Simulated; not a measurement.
# LuSn3, PBE: a self-consistent calculation at fixed positions

Program: an electronic-structure code (development build), plane waves with its own PAW datasets. The cell is a known structure type with other elements put in, then strained and with its atoms displaced. It was generated, and needn't be a real material.

## Input

Lengths are in Å, energies in eV and positions fractional. Keys for the starting density, mixing and convergence are left out.

```yaml
crystal:
  lattice:
    - [4.78328, -0.005129, -0.012075]
    - [-0.005129, 4.783568, -0.014805]
    - [-0.012075, -0.014805, 4.818834]
  atoms:
    - { symbol: Lu, position: [0.998217, 0.003599, 0.985886] }
    - { symbol: Sn, position: [0.99357, 0.501432, 0.505823] }
    - { symbol: Sn, position: [0.494334, 0.998417, 0.496913] }
    - { symbol: Sn, position: [0.497356, 0.503677, 0.004903] }
kpoints:
  mp_grid: { grid: [4, 4, 4], shift: [0.5, 0.5, 0.0] }
magnetization:
  spin_polarized: false
scf:
  occupations: { method: fermi_dirac }
  lower_state_search: "off"
hamiltonian:
  pseudopotentials: { kind: paw }
  xc: pbe
basis:
  ecutwfc: 420
```

## Result

- Free energy: -32806.2911 eV per cell, -8201.5728 eV per atom (its zero depends on the PAW datasets)
- Energy extrapolated to zero smearing: -32806.2617 eV per cell
- Valence electrons: 67
- k-points at the start of the run: 32
- Spin: not polarised

Electrons near each atom are the smooth valence density's integral over a sphere (radii in Å: Lu 1.40, Sn 1.40). The spheres may overlap, only waves up to 11 Å⁻¹ are summed, and the values aren't ionic charges.

| Atom | Electrons |
|---|---|
| Lu 1 | 22.74 |
| Sn 2 | 12.17 |
| Sn 3 | 12.17 |
| Sn 4 | 12.17 |

Long-wave Fourier components of the smooth valence density, as the integral over the cell of the density times exp(-iG·r), in electrons:

| h k l | d, Å | Re | Im |
|---|---|---|---|
| 0 0 1 | 4.819 | 9.91 | 1.72 |
| 0 1 0 | 4.784 | 9.97 | -0.01 |
| 1 0 0 | 4.783 | 9.97 | 0.10 |
| 0 1 -1 | 3.405 | 9.13 | -1.78 |
| 1 0 -1 | 3.403 | 9.23 | -2.40 |
| 1 0 1 | 3.386 | 9.12 | 2.41 |
| 1 -1 0 | 3.386 | 9.23 | 0.30 |
| 0 1 1 | 3.384 | 9.19 | 1.03 |
| 1 1 0 | 3.379 | 9.24 | -0.96 |
| 1 1 -1 | 2.777 | 38.9 | -0.74 |
| 1 -1 1 | 2.772 | 38.8 | 2.50 |
| 1 -1 -1 | 2.769 | 38.9 | 0.33 |
| 1 1 1 | 2.756 | 38.7 | 1.43 |
| 0 0 2 | 2.409 | 34.1 | 1.98 |

This state isn't known to be the ground state.
